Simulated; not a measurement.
# CaO3Si, PBE: a self-consistent calculation at fixed positions

Program: an electronic-structure code (development build), plane waves with its own PAW datasets. The cell is strained, with displaced atoms. It was generated, and needn't be a real material.

## Input

Lengths are in Å, energies in eV and positions fractional. Keys for the starting density, mixing and convergence are left out.

```yaml
crystal:
  lattice:
    - [3.506912, 0.013832, 0.021167]
    - [0.013832, 3.439506, 0.002799]
    - [0.021167, 0.002799, 3.469573]
  atoms:
    - { symbol: Ca, position: [0.510351, 0.498712, 0.490918] }
    - { symbol: O, position: [0.497323, 0.996562, 0.008124] }
    - { symbol: O, position: [0.007054, 0.513952, 0.009422] }
    - { symbol: O, position: [0.003361, 0.003552, 0.504112] }
    - { symbol: Si, position: [0.999893, 0.005403, 0.984557] }
kpoints:
  mp_grid: { grid: [5, 5, 5], shift: [0.0, 0.5, 0.5] }
magnetization:
  spin_polarized: false
scf:
  occupations: { method: fermi_dirac }
  lower_state_search: "off"
hamiltonian:
  pseudopotentials: { kind: paw }
  xc: pbe
basis:
  ecutwfc: 420
```

## Result

- Free energy: -4160.8751 eV per cell, -832.1750 eV per atom (its zero depends on the PAW datasets)
- Energy extrapolated to zero smearing: -4160.8751 eV per cell
- Valence electrons: 32
- k-points at the start of the run: 63
- Spin: not polarised

Electrons near each atom are the smooth valence density's integral over a sphere (radii in Å: Ca 1.40, O 0.95, Si 1.40). The spheres may overlap, only waves up to 11 Å⁻¹ are summed, and the values aren't ionic charges.

| Atom | Electrons |
|---|---|
| Ca 1 | 8.79 |
| O 2 | 5.98 |
| O 3 | 6.01 |
| O 4 | 6.00 |
| Si 5 | 7.34 |

Long-wave Fourier components of the smooth valence density, as the integral over the cell of the density times exp(-iG·r), in electrons:

| h k l | d, Å | Re | Im |
|---|---|---|---|
| 1 0 0 | 3.507 | -0.09 | 0.01 |
| 0 0 1 | 3.469 | -0.12 | -0.63 |
| 0 1 0 | 3.439 | -0.10 | 0.33 |
| 1 0 1 | 2.481 | 1.19 | -0.05 |
| 1 1 0 | 2.465 | 1.21 | -0.08 |
| 1 0 -1 | 2.451 | 1.14 | -0.87 |
| 1 -1 0 | 2.446 | 1.15 | -0.48 |
| 0 1 1 | 2.445 | 1.18 | 1.01 |
| 0 1 -1 | 2.441 | 1.12 | 0.08 |
| 1 1 1 | 2.019 | -12.9 | 0.90 |
| 1 -1 1 | 2.006 | -12.9 | 0.38 |
| 1 1 -1 | 2.001 | -12.8 | 0.38 |
| 1 -1 -1 | 1.992 | -12.7 | -0.12 |
| 2 0 0 | 1.753 | 10.3 | -0.61 |

This state isn't known to be the ground state.
